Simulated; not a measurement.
# O4F4Sb4, PBE: a self-consistent calculation at fixed positions

Program: an electronic-structure code (development build), plane waves with its own PAW datasets. The cell matches entry 1528321 of the Crystallography Open Database, at 0.974 times its volume per atom.

## Input

Lengths are in Å, energies in eV and positions fractional. Keys for the starting density, mixing and convergence are left out.

```yaml
crystal:
  lattice:
    - [8.795502, 0.0, 0.0]
    - [0.0, 4.063199, 0.0]
    - [0.0, 0.0, 5.435111]
  atoms:
    - { symbol: O, position: [0.0542, 0.75, 0.0903] }
    - { symbol: O, position: [0.4458, 0.25, 0.5903] }
    - { symbol: O, position: [0.5542, 0.75, 0.4097] }
    - { symbol: O, position: [0.9458, 0.25, 0.9097] }
    - { symbol: F, position: [0.2662, 0.25, 0.0473] }
    - { symbol: F, position: [0.2338, 0.75, 0.5473] }
    - { symbol: F, position: [0.7662, 0.25, 0.4527] }
    - { symbol: F, position: [0.7338, 0.75, 0.9527] }
    - { symbol: Sb, position: [0.07071, 0.25, 0.21242] }
    - { symbol: Sb, position: [0.42929, 0.75, 0.71242] }
    - { symbol: Sb, position: [0.57071, 0.25, 0.28758] }
    - { symbol: Sb, position: [0.92929, 0.75, 0.78758] }
kpoints:
  mp_grid: { grid: [2, 5, 4], shift: [0.5, 0.5, 0.5] }
magnetization:
  spin_polarized: false
scf:
  occupations: { method: fermi_dirac }
  lower_state_search: "off"
hamiltonian:
  pseudopotentials: { kind: paw }
  xc: pbe
basis:
  ecutwfc: 420
```

## Result

- Free energy: -31441.0372 eV per cell, -2620.0864 eV per atom (its zero depends on the PAW datasets)
- Energy extrapolated to zero smearing: -31441.0372 eV per cell
- Valence electrons: 112
- k-points at the start of the run: 6
- Spin: not polarised

Electrons near each atom are the smooth valence density's integral over a sphere (radii in Å: O 0.95, F 0.96, Sb 1.40). The spheres may overlap, only waves up to 11 Å⁻¹ are summed, and the values aren't ionic charges.

| Atom | Electrons |
|---|---|
| O 1 | 5.78 |
| O 2 | 5.78 |
| O 3 | 5.78 |
| O 4 | 5.78 |
| F 5 | 6.73 |
| F 6 | 6.73 |
| F 7 | 6.73 |
| F 8 | 6.73 |
| Sb 9 | 13.36 |
| Sb 10 | 13.36 |
| Sb 11 | 13.36 |
| Sb 12 | 13.36 |

Long-wave Fourier components of the smooth valence density, as its integral over the cell times exp(-iG·r), in electrons:

| h k l | d, Å | Re | Im |
|---|---|---|---|
| 1 0 1 | 4.624 | 23.9 | 0.00 |
| 1 0 -1 | 4.624 | 23.9 | 0.00 |
| 2 0 0 | 4.398 | 20.1 | 0.00 |
| 2 0 1 | 3.419 | -34.2 | 0.00 |
| 2 0 -1 | 3.419 | 34.2 | 0.00 |
| 0 1 1 | 3.254 | -32.8 | 0.00 |
| 0 1 -1 | 3.254 | 32.8 | 0.00 |
| 1 1 1 | 3.052 | -19.2 | 0.00 |
| 1 1 -1 | 3.052 | -19.2 | 0.00 |
| 1 -1 1 | 3.052 | 19.2 | 0.00 |
| 1 -1 -1 | 3.052 | 19.2 | 0.00 |
| 2 1 0 | 2.984 | -11.5 | 0.00 |
| 2 -1 0 | 2.984 | 11.5 | 0.00 |
| 0 0 2 | 2.718 | -4.45 | 0.00 |

This state isn't known to be the ground state.
